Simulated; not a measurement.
# Ag2Cd4Au2, a composed functional: a self-consistent calculation at fixed positions

Program: an electronic-structure code (development build), plane waves with its own PAW datasets. The cell is a slab in vacuum. It was generated, and needn't be a real material.

## Input

Lengths are in Å, energies in eV and positions fractional. Keys for the starting density, mixing and convergence are left out.

```yaml
crystal:
  lattice:
    - [4.700468, 0.0, 0.0]
    - [2.392376, 4.032155, 0.0]
    - [0.0, 0.0, 23.74244927]
  atoms:
    - { symbol: Ag, position: [0.261204, 0.313487, 0.48251802] }
    - { symbol: Ag, position: [0.649869, 0.609169, 0.64199144] }
    - { symbol: Cd, position: [0.304976, 0.332529, 0.35800856] }
    - { symbol: Cd, position: [0.614887, 0.604061, 0.51369717] }
    - { symbol: Cd, position: [0.934619, 0.014739, 0.43055583] }
    - { symbol: Cd, position: [0.320174, 0.24303, 0.60236103] }
    - { symbol: Au, position: [0.662034, 0.608661, 0.40112226] }
    - { symbol: Au, position: [0.978086, 0.949241, 0.56885095] }
kpoints:
  mp_grid: { grid: [5, 5, 1], shift: [0.5, 0.5, 0.0] }
magnetization:
  spin_polarized: false
scf:
  occupations: { method: fermi_dirac }
  lower_state_search: "off"
hamiltonian:
  pseudopotentials: { kind: paw }
  xc: { exchange: { rpbe: 0.1, slater: 0.9 }, correlation: lyp }
efield:
  axis: 3
  dipole_correction: true
  amplitude: 0.201
basis:
  ecutwfc: 420
```

## Result

- Free energy: -72753.8883 eV per cell, -9094.2360 eV per atom (its zero depends on the PAW datasets)
- Energy extrapolated to zero smearing: -72753.8515 eV per cell
- Valence electrons: 156
- k-points at the start of the run: 13
- Spin: not polarised

Electrons near each atom are the smooth valence density's integral over a sphere (radii in Å: Ag 1.40, Cd 1.40, Au 1.40). The spheres may overlap, only waves up to 11 Å⁻¹ are summed, and the values aren't ionic charges.

| Atom | Electrons |
|---|---|
| Ag 1 | 18.09 |
| Ag 2 | 17.91 |
| Cd 3 | 18.67 |
| Cd 4 | 18.83 |
| Cd 5 | 18.85 |
| Cd 6 | 18.80 |
| Au 7 | 17.91 |
| Au 8 | 17.77 |

Long-wave Fourier components of the smooth valence density, as the integral over the cell of the density times exp(-iG·r), in electrons:

| h k l | d, Å | Re | Im |
|---|---|---|---|
| 0 0 1 | 23.742 | -129 | -0.72 |
| 0 0 2 | 11.871 | 64.8 | 1.30 |
| 0 0 3 | 7.914 | -0.23 | -1.81 |
| 0 0 4 | 5.936 | -33.5 | 2.45 |
| 0 0 5 | 4.748 | 29.8 | -3.16 |
| 1 1 0 | 4.079 | -9.84 | -8.58 |
| 1 0 0 | 4.043 | -12.5 | -0.94 |
| 0 1 0 | 4.032 | -18.7 | -12.0 |
| 1 1 1 | 4.021 | 15.4 | 7.46 |
| 1 1 -1 | 4.021 | -5.41 | 6.57 |
| 1 0 1 | 3.985 | 1.27 | -3.22 |
| 1 0 -1 | 3.985 | 13.0 | 3.45 |
| 0 1 1 | 3.975 | 4.15 | 11.9 |
| 0 1 -1 | 3.975 | 20.2 | 6.53 |

This state isn't known to be the ground state.
